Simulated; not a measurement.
# Mg2O4Sr2Bi2, PBE0: a self-consistent calculation at fixed positions

Program: an electronic-structure code (development build), plane waves with its own PAW datasets. The cell is a known structure type with other elements put in, at an estimated volume. It was generated, and needn't be a real material.

## Input

Lengths are in Å, energies in eV and positions fractional. Keys for the starting density, mixing and convergence are left out.

```yaml
crystal:
  lattice:
    - [5.399728, 0.0, 0.0]
    - [2.699864, -6.222611, 0.0]
    - [0.0, 0.0, -5.274672]
  atoms:
    - { symbol: Mg, position: [0.7445, 0.511, 0.75] }
    - { symbol: Mg, position: [0.2555, 0.489, 0.25] }
    - { symbol: O, position: [0.247, 0.0, 0.0] }
    - { symbol: O, position: [0.753, 0.0, 0.5] }
    - { symbol: O, position: [0.753, 0.0, 0.0] }
    - { symbol: O, position: [0.247, 0.0, 0.5] }
    - { symbol: Sr, position: [0.405, 0.19, 0.75] }
    - { symbol: Sr, position: [0.595, 0.81, 0.25] }
    - { symbol: Bi, position: [0.0739, 0.8522, 0.75] }
    - { symbol: Bi, position: [0.9261, 0.1478, 0.25] }
kpoints:
  mp_grid: { grid: [3, 2, 2], shift: [0, 0, 0] }
magnetization:
  spin_polarized: false
scf:
  occupations: { method: fermi_dirac }
hamiltonian:
  pseudopotentials: { kind: paw }
  xc: pbe0
basis:
  ecutwfc: 420
```

## Result

The hybrid ran on the mesh above. Its free energy and density were then corrected to a 4×3×4 mesh, by adding the change that a PBE run showed between the two meshes.

- Free energy: -38002.2150 eV per cell, -3800.2215 eV per atom (its zero depends on the PAW datasets)
- Valence electrons: 94
- k-points at the start of the run: 8
- Spin: not polarised

Electrons near each atom are the smooth valence density's integral over a sphere (radii in Å: Mg 1.40, O 0.95, Sr 1.40, Bi 1.40). The spheres may overlap, only waves up to 11 Å⁻¹ are summed, and the values aren't ionic charges.

| Atom | Electrons |
|---|---|
| Mg 1 | 8.89 |
| Mg 2 | 8.89 |
| O 3 | 5.88 |
| O 4 | 5.88 |
| O 5 | 5.88 |
| O 6 | 5.88 |
| Sr 7 | 8.45 |
| Sr 8 | 8.45 |
| Bi 9 | 13.15 |
| Bi 10 | 13.15 |

Long-wave Fourier components of the smooth valence density, as its integral over the cell times exp(-iG·r), in electrons:

| h k l | d, Å | Re | Im |
|---|---|---|---|
| 0 1 0 | 6.223 | 25.5 | 0.00 |
| 1 0 0 | 4.954 | 8.18 | 0.00 |
| 1 1 0 | 4.954 | 8.20 | 0.00 |
| 0 1 1 | 4.024 | -5.69 | 0.00 |
| 0 1 -1 | 4.024 | 5.69 | 0.00 |
| 1 0 1 | 3.611 | -0.33 | 0.00 |
| 1 0 -1 | 3.611 | 0.33 | 0.00 |
| 1 1 1 | 3.611 | 0.33 | 0.00 |
| 1 1 -1 | 3.611 | -0.33 | 0.00 |
| 1 2 0 | 3.290 | 6.83 | 0.00 |
| 1 -1 0 | 3.290 | 6.83 | 0.00 |
| 0 2 0 | 3.111 | 21.3 | 0.00 |
| 1 2 1 | 2.791 | -36.5 | 0.00 |
| 1 2 -1 | 2.791 | 36.5 | 0.00 |

This state isn't known to be the ground state.
